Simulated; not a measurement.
# ReO6MgSr2, PBE with spin-orbit coupling: a self-consistent calculation at fixed positions

Program: an electronic-structure code (development build), plane waves with its own PAW datasets. The cell matches entry 1532707 of the Crystallography Open Database, at 0.986 times its volume per atom.

## Input

Lengths are in Å, energies in eV and positions fractional. Keys for the starting density, mixing and convergence are left out.

```yaml
crystal:
  lattice:
    - [0.0, 5.54541, 0.0]
    - [5.54541, 0.0, 0.0]
    - [2.772705, 2.772705, -3.943543]
  atoms:
    - { symbol: Re, position: [0.0, 0.0, 0.0] }
    - { symbol: O, position: [0.2466, 0.2466, 0.0] }
    - { symbol: O, position: [0.2466, 0.7534, 0.0] }
    - { symbol: O, position: [0.7534, 0.7534, 0.0] }
    - { symbol: O, position: [0.7534, 0.2466, 0.0] }
    - { symbol: Mg, position: [0.5, 0.5, 0.0] }
    - { symbol: O, position: [0.2471, 0.2471, 0.5058] }
    - { symbol: O, position: [0.7529, 0.7529, 0.4942] }
    - { symbol: Sr, position: [0.75, 0.25, 0.5] }
    - { symbol: Sr, position: [0.25, 0.75, 0.5] }
kpoints:
  mp_grid: { grid: [4, 4, 5], shift: [0.0, 0.0, 0.5] }
magnetization:
  noncollinear: true
  spin_orbit: true
scf:
  occupations: { method: gaussian, width: 0.0286 }
hamiltonian:
  pseudopotentials: { kind: paw_fr }
  xc: pbe
basis:
  ecutwfc: 420
```

## Result

- Free energy: -23322.7582 eV per cell, -2332.2758 eV per atom (its zero depends on the PAW datasets)
- Energy extrapolated to zero smearing: -23322.7559 eV per cell
- Valence electrons: 81
- k-points at the start of the run: 27
- Spin: spinor wavefunctions, with every site's spin moment under 0.01 μB

Electrons near each atom are the smooth valence density's integral over a sphere (radii in Å: Re 1.40, O 0.95, Mg 1.40, Sr 1.40). The spheres may overlap, only waves up to 11 Å⁻¹ are summed, and the values aren't ionic charges.

| Atom | Electrons |
|---|---|
| Re 1 | 14.56 |
| O 2 | 5.75 |
| O 3 | 5.75 |
| O 4 | 5.75 |
| O 5 | 5.75 |
| Mg 6 | 10.25 |
| O 7 | 5.74 |
| O 8 | 5.74 |
| Sr 9 | 8.05 |
| Sr 10 | 8.05 |

Long-wave Fourier components of the smooth valence density, as the integral over the cell of the density times exp(-iG·r), in electrons:

| h k l | d, Å | Re | Im |
|---|---|---|---|
| 0 1 0 | 4.536 | 3.32 | 0.00 |
| 0 1 1 | 4.536 | 3.32 | 0.00 |
| 1 0 0 | 4.536 | 3.32 | 0.00 |
| 1 0 1 | 4.536 | 3.32 | 0.00 |
| 0 0 1 | 3.943 | 16.1 | 0.00 |
| 1 1 1 | 3.921 | 16.1 | 0.00 |
| 1 -1 0 | 3.921 | 16.1 | 0.00 |
| 1 1 0 | 2.781 | 14.1 | 0.00 |
| 1 1 2 | 2.781 | 14.1 | 0.00 |
| 1 -1 1 | 2.781 | 14.1 | 0.00 |
| 1 -1 -1 | 2.781 | 14.1 | 0.00 |
| 0 2 1 | 2.773 | 14.1 | 0.00 |
| 2 0 1 | 2.773 | 14.1 | 0.00 |
| 0 1 2 | 2.376 | -0.45 | 0.00 |

A later search on this cell and these settings reached a state 1.2 meV per atom lower, so the state above isn't the ground state.
